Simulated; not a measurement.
# Al2Nd4, HSE06: a self-consistent calculation at fixed positions

Program: an electronic-structure code (development build), plane waves with its own PAW datasets. The cell matches entry 1524488 of the Crystallography Open Database, at 1.004 times its volume per atom.

## Input

Lengths are in Å, energies in eV and positions fractional. Keys for the starting density, mixing and convergence are left out.

```yaml
crystal:
  lattice:
    - [0.0, 4.00633533, 4.00633533]
    - [4.00633533, 0.0, 4.00633533]
    - [4.00633533, 4.00633533, 0.0]
  atoms:
    - { symbol: Al, position: [0.0, 0.0, 0.0], spin: 0.0 }
    - { symbol: Al, position: [0.25, 0.25, 0.25], spin: 0.0 }
    - { symbol: Nd, position: [0.625, 0.625, 0.625], spin: 3.0 }
    - { symbol: Nd, position: [0.125, 0.625, 0.625], spin: 3.0 }
    - { symbol: Nd, position: [0.625, 0.625, 0.125], spin: 3.0 }
    - { symbol: Nd, position: [0.625, 0.125, 0.625], spin: 3.0 }
kpoints:
  mp_grid: { grid: [4, 4, 4], shift: [0, 0, 0] }
magnetization:
  spin_polarized: true
scf:
  occupations: { method: fermi_dirac, width: 0.0267 }
hamiltonian:
  pseudopotentials: { kind: paw }
  xc: hse06
basis:
  ecutwfc: 420
```

## Result

- Free energy: -30406.7071 eV per cell, -5067.7845 eV per atom (its zero depends on the PAW datasets)
- Energy extrapolated to zero smearing: -30406.7009 eV per cell
- Valence electrons: 62
- k-points at the start of the run: 8
- Spin: collinear
- Total spin moment of the cell: about 14.8 μB

Electrons near each atom are the smooth valence density's integral over a sphere (radii in Å: Al 1.40, Nd 1.40). The spheres may overlap, only waves up to 11 Å⁻¹ are summed, and the values aren't ionic charges. The spin moments are the program's own, from other spheres that don't overlap.

| Atom | Electrons | Spin moment, μB |
|---|---|---|
| Al 1 | 1.94 | 0.00 |
| Al 2 | 1.94 | 0.00 |
| Nd 3 | 12.14 | 3.33 |
| Nd 4 | 12.14 | 3.33 |
| Nd 5 | 12.14 | 3.33 |
| Nd 6 | 12.14 | 3.33 |

Long-wave Fourier components of the smooth valence density, as the integral over the cell of the density times exp(-iG·r), in electrons:

| h k l | d, Å | Re | Im |
|---|---|---|---|
| 0 0 1 | 4.626 | -12.4 | 12.4 |
| 0 1 0 | 4.626 | -12.4 | 12.4 |
| 1 0 0 | 4.626 | -12.4 | 12.4 |
| 1 1 1 | 4.626 | -12.4 | -12.4 |
| 0 1 -1 | 2.833 | 0.93 | 0.00 |
| 1 0 -1 | 2.833 | 0.93 | 0.00 |
| 1 1 2 | 2.833 | 0.93 | 0.00 |
| 1 2 1 | 2.833 | 0.93 | 0.00 |
| 1 -1 0 | 2.833 | 0.93 | 0.00 |
| 2 1 1 | 2.833 | 0.93 | 0.00 |
| 0 1 2 | 2.416 | 6.52 | 6.52 |
| 0 2 1 | 2.416 | 6.52 | 6.52 |
| 1 0 2 | 2.416 | 6.52 | 6.52 |
| 1 1 -1 | 2.416 | 6.52 | -6.52 |

This state isn't known to be the ground state. A hybrid can settle in a wrong state on a partly filled d or f shell, so these values are doubtful.
